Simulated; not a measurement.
# N4Br4Sn4, a composed functional: a self-consistent calculation at fixed positions

Program: an electronic-structure code (development build), plane waves with its own PAW datasets. The cell is a known structure type with other elements put in, at an estimated volume. It was generated, and needn't be a real material.

## Input

Lengths are in Å, energies in eV and positions fractional. Keys for the starting density, mixing and convergence are left out.

```yaml
crystal:
  lattice:
    - [6.222047, 0.0, 0.0]
    - [0.0, 4.433437, 0.0]
    - [0.0, 0.0, 10.294918]
  atoms:
    - { symbol: "N", position: [0.4027, 0.25, 0.5195] }
    - { symbol: "N", position: [0.0973, 0.75, 0.0195] }
    - { symbol: "N", position: [0.9027, 0.25, 0.9805] }
    - { symbol: "N", position: [0.5973, 0.75, 0.4805] }
    - { symbol: Br, position: [0.3947, 0.25, 0.8638] }
    - { symbol: Br, position: [0.1053, 0.75, 0.3638] }
    - { symbol: Br, position: [0.8947, 0.25, 0.6362] }
    - { symbol: Br, position: [0.6053, 0.75, 0.1362] }
    - { symbol: Sn, position: [0.2122, 0.25, 0.0861] }
    - { symbol: Sn, position: [0.2878, 0.75, 0.5861] }
    - { symbol: Sn, position: [0.7122, 0.25, 0.4139] }
    - { symbol: Sn, position: [0.7878, 0.75, 0.9139] }
kpoints:
  mp_grid: { grid: [3, 4, 2], shift: [0.5, 0.5, 0.0] }
magnetization:
  spin_polarized: false
scf:
  occupations: { method: gaussian, width: 0.2896 }
  lower_state_search: "off"
hamiltonian:
  pseudopotentials: { kind: paw }
  xc:
    exchange: { pbe: { weight: 1.0, kappa: 1.095, mu: 0.1216 } }
    correlation: { pbe: { weight: 1.0, beta: 0.0722 } }
basis:
  ecutwfc: 420
```

## Result

- Free energy: -36165.8138 eV per cell, -3013.8178 eV per atom (its zero depends on the PAW datasets)
- Energy extrapolated to zero smearing: -36165.5657 eV per cell
- Valence electrons: 104
- k-points at the start of the run: 8
- Spin: not polarised

Electrons near each atom are the smooth valence density's integral over a sphere (radii in Å: N 1.02, Br 1.40, Sn 1.40). The spheres may overlap, only waves up to 11 Å⁻¹ are summed, and the values aren't ionic charges.

| Atom | Electrons |
|---|---|
| N 1 | 4.44 |
| N 2 | 4.44 |
| N 3 | 4.44 |
| N 4 | 4.44 |
| Br 5 | 6.04 |
| Br 6 | 6.04 |
| Br 7 | 6.04 |
| Br 8 | 6.04 |
| Sn 9 | 12.10 |
| Sn 10 | 12.10 |
| Sn 11 | 12.10 |
| Sn 12 | 12.10 |

Long-wave Fourier components of the smooth valence density, as its integral over the cell times exp(-iG·r), in electrons:

| h k l | d, Å | Re | Im |
|---|---|---|---|
| 1 0 1 | 5.325 | 12.6 | 0.00 |
| 1 0 -1 | 5.325 | 12.6 | 0.00 |
| 0 0 2 | 5.147 | 35.2 | 0.00 |
| 0 1 1 | 4.072 | -5.42 | 0.00 |
| 0 1 -1 | 4.072 | 5.42 | 0.00 |
| 1 0 2 | 3.966 | -25.6 | 0.00 |
| 1 0 -2 | 3.966 | 25.6 | 0.00 |
| 1 1 1 | 3.407 | -26.8 | 0.00 |
| 1 1 -1 | 3.407 | -26.8 | 0.00 |
| 1 -1 1 | 3.407 | 26.8 | 0.00 |
| 1 -1 -1 | 3.407 | 26.8 | 0.00 |
| 2 0 0 | 3.111 | -22.2 | 0.00 |
| 1 0 3 | 3.005 | 17.2 | 0.00 |
| 1 0 -3 | 3.005 | 17.2 | 0.00 |

This state isn't known to be the ground state.
